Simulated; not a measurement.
# Cu2F2, r2SCAN +U: a self-consistent calculation at fixed positions

Program: an electronic-structure code (development build), plane waves with its own PAW datasets. The cell matches entry 9008843 of the Crystallography Open Database, at 1.007 times its volume per atom.

## Input

Lengths are in Å, energies in eV and positions fractional. Keys for the starting density, mixing and convergence are left out.

```yaml
crystal:
  lattice:
    - [2.13263716, 2.13263716, 4.26527432]
    - [4.26527432, 2.13263716, 2.13263716]
    - [2.13263716, 4.26527432, 2.13263716]
  atoms:
    - { symbol: Cu, position: [0.0, 0.0, 0.0] }
    - { symbol: Cu, position: [0.5, 0.5, 0.5] }
    - { symbol: F, position: [0.125, 0.125, 0.125] }
    - { symbol: F, position: [0.625, 0.625, 0.625] }
kpoints:
  mp_grid: { grid: [7, 7, 7], shift: [0.0, 0.0, 0.0] }
magnetization:
  spin_polarized: false
scf:
  occupations: { method: fermi_dirac }
hamiltonian:
  pseudopotentials: { kind: paw }
  xc: r2scan
  hubbard:
    projectors: all-electron-ortho-atomic
    sites: [{ species: Cu, l: d, u_eff: 2.2 }]
basis:
  ecutwfc: 500
```

## Result

- Free energy: -14877.5070 eV per cell, -3719.3768 eV per atom (its zero depends on the PAW datasets)
- Energy extrapolated to zero smearing: -14877.4893 eV per cell
- Valence electrons: 52
- k-points at the start of the run: 44
- Spin: not polarised

Electrons near each atom are the smooth valence density's integral over a sphere (radii in Å: Cu 1.40, F 0.96). The spheres may overlap, only waves up to 11 Å⁻¹ are summed, and the values aren't ionic charges.

| Atom | Electrons |
|---|---|
| Cu 1 | 19.69 |
| Cu 2 | 19.69 |
| F 3 | 6.87 |
| F 4 | 6.87 |

Eigenvalues of the Hubbard occupation matrices (for one spin):

- Cu 1 3d: 0.98 0.98 0.98 1.00 1.00
- Cu 2 3d: 0.98 0.98 0.98 1.00 1.00

Long-wave Fourier components of the smooth valence density, as its integral over the cell times exp(-iG·r), in electrons:

| h k l | d, Å | Re | Im |
|---|---|---|---|
| 2 2 2 | 2.463 | 26.6 | 9.58 |
| 0 1 1 | 2.463 | 26.6 | -9.59 |
| 1 0 1 | 2.463 | 26.6 | -9.59 |
| 1 1 0 | 2.463 | 26.6 | -9.59 |
| 1 1 2 | 2.133 | 15.7 | 0.00 |
| 1 2 1 | 2.133 | 15.7 | 0.00 |
| 2 1 1 | 2.133 | 15.7 | 0.00 |
| 3 2 3 | 1.508 | 23.0 | 0.00 |
| 0 1 -1 | 1.508 | 23.0 | 0.00 |
| 1 0 -1 | 1.508 | 23.0 | 0.00 |
| 1 -1 0 | 1.508 | 23.0 | 0.00 |
| 2 3 3 | 1.508 | 23.0 | 0.00 |
| 3 3 2 | 1.508 | 23.0 | 0.00 |
| 0 0 2 | 1.286 | 14.2 | -3.99 |

This state isn't known to be the ground state.
